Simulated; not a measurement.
# Ir2P6, LDA: a self-consistent calculation at fixed positions

Program: an electronic-structure code (development build), plane waves with its own PAW datasets. The cell is a known structure type with other elements put in, at an estimated volume. It was generated, and needn't be a real material.

## Input

Lengths are in Å, energies in eV and positions fractional. Keys for the starting density, mixing and convergence are left out.

```yaml
crystal:
  lattice:
    - [0.0, -3.15789728, 4.65389386]
    - [2.55898994, -1.85035796, -4.65389386]
    - [3.62137894, 1.85035796, 4.65389386]
  atoms:
    - { symbol: Ir, position: [0.0, 0.0, 0.0] }
    - { symbol: Ir, position: [0.5, 0.5, 0.5] }
    - { symbol: P, position: [0.417, 0.917, 0.75] }
    - { symbol: P, position: [0.083, 0.25, 0.75] }
    - { symbol: P, position: [0.75, 0.583, 0.75] }
    - { symbol: P, position: [0.583, 0.083, 0.25] }
    - { symbol: P, position: [0.917, 0.75, 0.25] }
    - { symbol: P, position: [0.25, 0.417, 0.25] }
kpoints:
  mp_grid: { grid: [4, 4, 4], shift: [0.0, 0.0, 0.0] }
magnetization:
  spin_polarized: false
scf:
  occupations: { method: fermi_dirac }
  lower_state_search: "off"
hamiltonian:
  pseudopotentials: { kind: paw }
  xc: lda
basis:
  ecutwfc: 420
```

## Result

- Free energy: -27680.3312 eV per cell, -3460.0414 eV per atom (its zero depends on the PAW datasets)
- Energy extrapolated to zero smearing: -27680.2384 eV per cell
- Valence electrons: 64
- k-points at the start of the run: 13
- Spin: not polarised

Electrons near each atom are the smooth valence density's integral over a sphere (radii in Å: Ir 1.40, P 1.39). The spheres may overlap, only waves up to 11 Å⁻¹ are summed, and the values aren't ionic charges.

| Atom | Electrons |
|---|---|
| Ir 1 | 16.71 |
| Ir 2 | 16.71 |
| P 3 | 4.55 |
| P 4 | 4.55 |
| P 5 | 4.55 |
| P 6 | 4.55 |
| P 7 | 4.55 |
| P 8 | 4.55 |

Long-wave Fourier components of the smooth valence density, as its integral over the cell times exp(-iG·r), in electrons:

| h k l | d, Å | Re | Im |
|---|---|---|---|
| 0 1 -1 | 4.144 | 25.2 | 0.00 |
| 1 0 1 | 4.144 | 25.2 | 0.00 |
| 1 -1 0 | 4.144 | 25.2 | 0.00 |
| 1 0 -1 | 3.065 | 20.3 | 0.00 |
| 0 1 1 | 3.065 | 20.3 | 0.00 |
| 1 -1 2 | 3.065 | 20.3 | 0.00 |
| 1 1 0 | 2.812 | 14.3 | 0.00 |
| 1 -2 1 | 2.812 | 14.3 | 0.00 |
| 2 -1 1 | 2.812 | 14.3 | 0.00 |
| 0 0 2 | 2.629 | 10.1 | 0.00 |
| 1 1 1 | 2.480 | 5.10 | 0.00 |
| 1 1 -1 | 2.480 | -5.10 | 0.00 |
| 1 -2 0 | 2.480 | -5.10 | 0.00 |
| 1 -2 2 | 2.480 | 5.10 | 0.00 |

This state isn't known to be the ground state.
